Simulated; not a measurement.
# O8Ni2Mn4, PBE: a self-consistent calculation at fixed positions

Program: an electronic-structure code (development build), plane waves with its own PAW datasets. The cell is strained, with displaced atoms. It was generated, and needn't be a real material.

## Input

Lengths are in Å, energies in eV and positions fractional. Keys for the starting density, mixing and convergence are left out.

```yaml
crystal:
  lattice:
    - [0.004056, 4.064526, 4.078074]
    - [4.064024, 0.004827, 4.077303]
    - [4.067479, 4.06721, 0.001372]
  atoms:
    - { symbol: O, position: [0.391234, 0.415958, 0.363764] }
    - { symbol: O, position: [0.427117, 0.848798, 0.83042] }
    - { symbol: O, position: [0.354787, 0.417345, 0.864437] }
    - { symbol: O, position: [0.86037, 0.418161, 0.854464] }
    - { symbol: O, position: [0.839201, 0.398754, 0.394964] }
    - { symbol: O, position: [0.879699, 0.850947, 0.869861] }
    - { symbol: O, position: [0.403877, 0.845411, 0.364211] }
    - { symbol: O, position: [0.88637, 0.857525, 0.392182] }
    - { symbol: Ni, position: [0.976386, 0.977166, 0.038324] }
    - { symbol: Ni, position: [0.242434, 0.246652, 0.241297] }
    - { symbol: Mn, position: [0.674812, 0.587739, 0.599989] }
    - { symbol: Mn, position: [0.109391, 0.624822, 0.661627] }
    - { symbol: Mn, position: [0.677233, 0.608871, 0.131218] }
    - { symbol: Mn, position: [0.619273, 0.146076, 0.603947] }
kpoints:
  mp_grid: { grid: [4, 4, 4], shift: [0.0, 0.0, 0.0] }
magnetization:
  spin_polarized: false
scf:
  occupations: { method: fermi_dirac }
  lower_state_search: "off"
hamiltonian:
  pseudopotentials: { kind: paw }
  xc: pbe
basis:
  ecutwfc: 420
```

## Result

- Free energy: -31807.8247 eV per cell, -2271.9875 eV per atom (its zero depends on the PAW datasets)
- Energy extrapolated to zero smearing: -31807.5261 eV per cell
- Valence electrons: 144
- k-points at the start of the run: 36
- Spin: not polarised

Electrons near each atom are the smooth valence density's integral over a sphere (radii in Å: O 0.95, Ni 1.38, Mn 1.40). The spheres may overlap, only waves up to 11 Å⁻¹ are summed, and the values aren't ionic charges.

| Atom | Electrons |
|---|---|
| O 1 | 5.67 |
| O 2 | 5.60 |
| O 3 | 5.74 |
| O 4 | 5.76 |
| O 5 | 6.03 |
| O 6 | 5.83 |
| O 7 | 5.68 |
| O 8 | 5.81 |
| Ni 9 | 18.44 |
| Ni 10 | 18.25 |
| Mn 11 | 16.50 |
| Mn 12 | 15.99 |
| Mn 13 | 16.12 |
| Mn 14 | 15.13 |

Long-wave Fourier components of the smooth valence density, as its integral over the cell times exp(-iG·r), in electrons:

| h k l | d, Å | Re | Im |
|---|---|---|---|
| 1 1 1 | 4.701 | -9.00 | 1.47 |
| 0 0 1 | 4.699 | -4.39 | -0.89 |
| 1 0 0 | 4.695 | 3.02 | 12.3 |
| 0 1 0 | 4.694 | -11.3 | 6.04 |
| 1 1 0 | 4.077 | -3.92 | 3.30 |
| 0 1 1 | 4.064 | -0.18 | -1.97 |
| 1 0 1 | 4.063 | 6.00 | -3.51 |
| 2 1 1 | 2.879 | 25.0 | 3.22 |
| 1 2 1 | 2.878 | 27.1 | -0.30 |
| 1 0 -1 | 2.878 | 26.2 | -2.66 |
| 0 1 -1 | 2.877 | 26.1 | 9.05 |
| 1 1 2 | 2.876 | 25.8 | 1.45 |
| 1 -1 0 | 2.871 | 25.0 | -10.5 |
| 2 2 1 | 2.458 | 30.3 | -20.1 |

This state isn't known to be the ground state.
